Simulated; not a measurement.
# F4W2, r2SCANh: a self-consistent calculation at fixed positions

Program: an electronic-structure code (development build), plane waves with its own PAW datasets. The cell is a known structure type with other elements put in, at an estimated volume. It was generated, and needn't be a real material.

## Input

Lengths are in Å, energies in eV and positions fractional. Keys for the starting density, mixing and convergence are left out.

```yaml
crystal:
  lattice:
    - [1.342267, 2.324874, 0.0]
    - [-1.342267, 2.324874, 0.0]
    - [0.0, 0.0, 10.53239]
  atoms:
    - { symbol: F, position: [0.3333, 0.3334, 0.625] }
    - { symbol: F, position: [0.6666, 0.6667, 0.125] }
    - { symbol: F, position: [0.3333, 0.3334, 0.875] }
    - { symbol: F, position: [0.6667, 0.6667, 0.375] }
    - { symbol: W, position: [0.3333, 0.3334, 0.25] }
    - { symbol: W, position: [0.6666, 0.6667, 0.75] }
kpoints:
  mp_grid: { grid: [6, 6, 1], shift: [0, 0, 0] }
magnetization:
  spin_polarized: false
scf:
  occupations: { method: fermi_dirac, width: 0.0107 }
hamiltonian:
  pseudopotentials: { kind: paw }
  xc: r2scanh
basis:
  ecutwfc: 500
```

## Result

The hybrid ran on the mesh above. Its free energy and density were then corrected to a 8×8×2 mesh, by adding the change that an r2SCAN run showed between the two meshes.

- Free energy: -24020.9034 eV per cell, -4003.4839 eV per atom (its zero depends on the PAW datasets)
- Valence electrons: 56
- k-points at the start of the run: 20
- Spin: not polarised

Electrons near each atom are the smooth valence density's integral over a sphere (radii in Å: F 0.96, W 1.40). The spheres may overlap, only waves up to 11 Å⁻¹ are summed, and the values aren't ionic charges.

| Atom | Electrons |
|---|---|
| F 1 | 6.90 |
| F 2 | 6.90 |
| F 3 | 6.90 |
| F 4 | 6.90 |
| W 5 | 13.47 |
| W 6 | 13.48 |

Long-wave Fourier components of the smooth valence density, as its integral over the cell times exp(-iG·r), in electrons:

| h k l | d, Å | Re | Im |
|---|---|---|---|
| 0 0 2 | 5.266 | -22.2 | 0.00 |
| 0 0 4 | 2.633 | -6.55 | 0.00 |
| 0 1 0 | 2.325 | -14.3 | -0.01 |
| 1 0 0 | 2.325 | -14.3 | 0.01 |
| 1 1 0 | 2.325 | -14.2 | 0.00 |
| 0 1 1 | 2.270 | 2.42 | 0.01 |
| 0 1 -1 | 2.270 | -2.42 | -0.01 |
| 1 0 1 | 2.270 | 2.41 | -0.02 |
| 1 0 -1 | 2.270 | -2.41 | 0.01 |
| 1 1 1 | 2.270 | -2.43 | 0.00 |
| 1 1 -1 | 2.270 | 2.43 | 0.00 |
| 0 1 2 | 2.127 | 4.29 | 0.01 |
| 0 1 -2 | 2.127 | 4.29 | 0.01 |
| 1 0 2 | 2.127 | 4.29 | -0.01 |

This state isn't known to be the ground state.
